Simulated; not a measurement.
# Au4Pb2Si4, PBEsol: a self-consistent calculation at fixed positions

Program: an electronic-structure code (development build), plane waves with its own PAW datasets. The cell is a known structure type with other elements put in, then strained and with its atoms displaced. It was generated, and needn't be a real material.

## Input

Lengths are in Å, energies in eV and positions fractional. Keys for the starting density, mixing and convergence are left out.

```yaml
crystal:
  lattice:
    - [3.276321, 0.014421, -0.023455]
    - [1.612826, -5.629566, -0.039802]
    - [0.081302, -0.055393, -11.083957]
  atoms:
    - { symbol: Au, position: [0.231986, 0.552942, 0.757728] }
    - { symbol: Au, position: [0.77117, 0.437438, 0.246976] }
    - { symbol: Au, position: [0.004002, 0.004597, 0.006746] }
    - { symbol: Au, position: [0.997331, 0.002139, 0.508716] }
    - { symbol: Pb, position: [0.493438, 0.042458, 0.74614] }
    - { symbol: Pb, position: [0.527297, 0.941941, 0.252847] }
    - { symbol: Si, position: [0.197955, 0.594424, 0.951413] }
    - { symbol: Si, position: [0.803791, 0.409502, 0.45175] }
    - { symbol: Si, position: [0.80975, 0.394431, 0.046344] }
    - { symbol: Si, position: [0.208138, 0.590688, 0.540883] }
kpoints:
  mp_grid: { grid: [6, 3, 2], shift: [0.5, 0.0, 0.0] }
magnetization:
  spin_polarized: false
scf:
  occupations: { method: fermi_dirac }
  lower_state_search: "off"
hamiltonian:
  pseudopotentials: { kind: paw }
  xc: pbesol
basis:
  ecutwfc: 420
```

## Result

- Free energy: -78021.8371 eV per cell, -7802.1837 eV per atom (its zero depends on the PAW datasets)
- Energy extrapolated to zero smearing: -78021.7584 eV per cell
- Valence electrons: 120
- k-points at the start of the run: 18
- Spin: not polarised

Electrons near each atom are the smooth valence density's integral over a sphere (radii in Å: Au 1.40, Pb 1.40, Si 1.40). The spheres may overlap, only waves up to 11 Å⁻¹ are summed, and the values aren't ionic charges.

| Atom | Electrons |
|---|---|
| Au 1 | 18.10 |
| Au 2 | 18.12 |
| Au 3 | 18.01 |
| Au 4 | 17.98 |
| Pb 5 | 11.93 |
| Pb 6 | 11.92 |
| Si 7 | 4.07 |
| Si 8 | 4.03 |
| Si 9 | 4.10 |
| Si 10 | 3.92 |

Long-wave Fourier components of the smooth valence density, as its integral over the cell times exp(-iG·r), in electrons:

| h k l | d, Å | Re | Im |
|---|---|---|---|
| 0 0 1 | 11.083 | 0.64 | 0.09 |
| 0 1 0 | 5.636 | 14.4 | -0.73 |
| 0 0 2 | 5.541 | -13.3 | -2.06 |
| 0 1 1 | 5.045 | -7.35 | -0.04 |
| 0 1 -1 | 5.004 | 4.90 | -0.51 |
| 0 1 2 | 3.971 | 30.5 | -4.64 |
| 0 1 -2 | 3.932 | 32.6 | 3.18 |
| 0 0 3 | 3.694 | -1.77 | 0.52 |
| 1 0 0 | 3.153 | 13.5 | 0.84 |
| 1 1 0 | 3.138 | 16.1 | -0.28 |
| 0 1 3 | 3.104 | 5.24 | -0.24 |
| 0 1 -3 | 3.075 | 1.69 | -1.05 |
| 1 0 1 | 3.042 | 26.8 | -1.08 |
| 1 1 1 | 3.033 | -26.7 | -0.59 |

This state isn't known to be the ground state.
